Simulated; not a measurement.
# Tl2Os2Se4, BLYP: a self-consistent calculation at fixed positions

Program: an electronic-structure code (development build), plane waves with its own PAW datasets. The cell is a known structure type with other elements put in, at an estimated volume. It was generated, and needn't be a real material.

## Input

Lengths are in Å, energies in eV and positions fractional. Keys for the starting density, mixing and convergence are left out.

```yaml
crystal:
  lattice:
    - [0.0, 5.61628318, 0.0]
    - [6.165243, -2.80814159, 0.0]
    - [2.89608065, 2.80814159, -6.43954376]
  atoms:
    - { symbol: Tl, position: [0.034, 0.709, 0.641] }
    - { symbol: Tl, position: [0.966, 0.291, 0.359] }
    - { symbol: Os, position: [0.254, 0.0, 0.0] }
    - { symbol: Os, position: [0.746, 0.0, 0.0] }
    - { symbol: Se, position: [0.259, 0.219, 0.701] }
    - { symbol: Se, position: [0.741, 0.781, 0.299] }
    - { symbol: Se, position: [0.416, 0.74, 0.908] }
    - { symbol: Se, position: [0.584, 0.26, 0.092] }
kpoints:
  mp_grid: { grid: [4, 3, 3], shift: [0.0, 0.5, 0.0] }
magnetization:
  spin_polarized: false
scf:
  occupations: { method: fermi_dirac }
  lower_state_search: "off"
hamiltonian:
  pseudopotentials: { kind: paw }
  xc: blyp
basis:
  ecutwfc: 420
```

## Result

- Free energy: -67684.6693 eV per cell, -8460.5837 eV per atom (its zero depends on the PAW datasets)
- Energy extrapolated to zero smearing: -67684.5798 eV per cell
- Valence electrons: 122
- k-points at the start of the run: 19
- Spin: not polarised

Electrons near each atom are the smooth valence density's integral over a sphere (radii in Å: Tl 1.40, Os 1.40, Se 1.40). The spheres may overlap, only waves up to 11 Å⁻¹ are summed, and the values aren't ionic charges.

| Atom | Electrons |
|---|---|
| Tl 1 | 11.13 |
| Tl 2 | 11.13 |
| Os 3 | 14.96 |
| Os 4 | 14.96 |
| Se 5 | 15.09 |
| Se 6 | 15.09 |
| Se 7 | 15.17 |
| Se 8 | 15.17 |

Long-wave Fourier components of the smooth valence density, as its integral over the cell times exp(-iG·r), in electrons:

| h k l | d, Å | Re | Im |
|---|---|---|---|
| 0 0 1 | 6.439 | 29.5 | 0.00 |
| 0 1 0 | 5.623 | 25.2 | 0.00 |
| 0 1 1 | 5.497 | 22.2 | 0.00 |
| 1 0 1 | 5.002 | 4.54 | 0.00 |
| 1 -1 0 | 5.002 | 4.54 | 0.00 |
| 1 0 0 | 4.415 | -6.53 | 0.00 |
| 1 -1 1 | 4.415 | -6.53 | 0.00 |
| 1 0 2 | 3.607 | -17.2 | 0.00 |
| 1 -1 -1 | 3.607 | -17.2 | 0.00 |
| 0 1 -1 | 3.571 | 23.7 | 0.00 |
| 0 1 2 | 3.476 | -2.84 | 0.00 |
| 1 1 1 | 3.299 | 19.3 | 0.00 |
| 1 -2 0 | 3.299 | 19.3 | 0.00 |
| 0 0 2 | 3.220 | 7.00 | 0.00 |

This state isn't known to be the ground state.
